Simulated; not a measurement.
# Li3CeSb2, PBE +U with spin-orbit coupling: a self-consistent calculation at fixed positions

Program: an electronic-structure code (development build), plane waves with its own PAW datasets. The cell is a known structure type with other elements put in, then strained and with its atoms displaced. It was generated, and needn't be a real material.

## Input

Lengths are in Å, energies in eV and positions fractional. Keys for the starting density, mixing and convergence are left out.

```yaml
crystal:
  lattice:
    - [2.275534, 3.96459, -0.013094]
    - [-2.313148, 3.986306, 0.003612]
    - [-0.026698, -0.008749, 7.391668]
  atoms:
    - { symbol: Li, position: [0.313191, 0.303592, 0.64753] }
    - { symbol: Li, position: [0.638854, 0.699455, 0.335097] }
    - { symbol: Li, position: [0.011995, 0.003683, 0.475167] }
    - { symbol: Ce, position: [0.000412, 0.971012, 0.968957], spin: 1, spin_axis: [0.49779, 0.86729, -0.00286] }
    - { symbol: Sb, position: [0.354377, 0.311607, 0.235685] }
    - { symbol: Sb, position: [0.666167, 0.657791, 0.738156] }
kpoints:
  mp_grid: { grid: [5, 5, 3], shift: [0.5, 0.0, 0.5] }
magnetization:
  noncollinear: true
  spin_orbit: true
scf:
  occupations: { method: cold, width: 0.0472 }
hamiltonian:
  pseudopotentials: { kind: paw_fr }
  xc: pbe
  hubbard:
    projectors: all-electron-ortho-atomic
    sites: [{ species: Ce, l: f, u_eff: 4.0 }]
basis:
  ecutwfc: 420
```

## Result

- Free energy: -20173.6813 eV per cell, -3362.2802 eV per atom (its zero depends on the PAW datasets)
- Energy extrapolated to zero smearing: -20173.6813 eV per cell
- Valence electrons: 51
- k-points at the start of the run: 75
- Spin: spinor wavefunctions
- Total spin moment of the cell: about (0.3, 0.2, -0.2) μB

Electrons near each atom are the smooth valence density's integral over a sphere (radii in Å: Li 1.40, Ce 1.40, Sb 1.40). The spheres may overlap, only waves up to 11 Å⁻¹ are summed, and the values aren't ionic charges. The spin moments are the program's own, under a smooth weight round each atom that overlaps its neighbours', so an atom can show some of a neighbour's spin and they needn't add up to the total.

| Atom | Electrons | Spin moment (x, y, z), μB |
|---|---|---|
| Li 1 | 2.80 | 0.00, 0.00, 0.00 |
| Li 2 | 2.79 | 0.00, 0.00, 0.00 |
| Li 3 | 2.52 | 0.00, 0.00, 0.00 |
| Ce 4 | 9.28 | 0.26, 0.15, -0.21 |
| Sb 5 | 13.23 | 0.00, 0.00, 0.00 |
| Sb 6 | 13.29 | 0.00, 0.00, 0.00 |

Eigenvalues of the Hubbard occupation matrices (spin and orbital together):

- Ce 4 4f: 0.00 0.00 0.00 0.00 0.01 0.01 0.01 0.01 0.01 0.01 0.01 0.01 0.02 1.00

Long-wave Fourier components of the smooth valence density, as its integral over the cell times exp(-iG·r), in electrons:

| h k l | d, Å | Re | Im |
|---|---|---|---|
| 0 0 1 | 7.391 | 4.41 | 1.35 |
| 0 1 0 | 3.990 | -2.84 | 0.19 |
| 1 1 0 | 3.975 | -4.51 | 0.27 |
| 1 0 0 | 3.958 | -5.64 | 0.27 |
| 0 0 2 | 3.696 | -14.6 | -0.62 |
| 0 1 1 | 3.519 | -10.4 | -1.14 |
| 1 1 -1 | 3.505 | -9.94 | 1.67 |
| 0 1 -1 | 3.504 | 19.1 | 0.72 |
| 1 0 -1 | 3.500 | 18.4 | -3.25 |
| 1 1 1 | 3.498 | 19.7 | 3.74 |
| 1 0 1 | 3.478 | -9.16 | 1.47 |
| 0 1 2 | 2.718 | 9.26 | 4.18 |
| 1 0 -2 | 2.711 | 17.6 | -4.09 |
| 1 1 -2 | 2.710 | 11.1 | -2.51 |

This state isn't known to be the ground state. An open f shell has many self-consistent states, and a run often ends in a higher one.
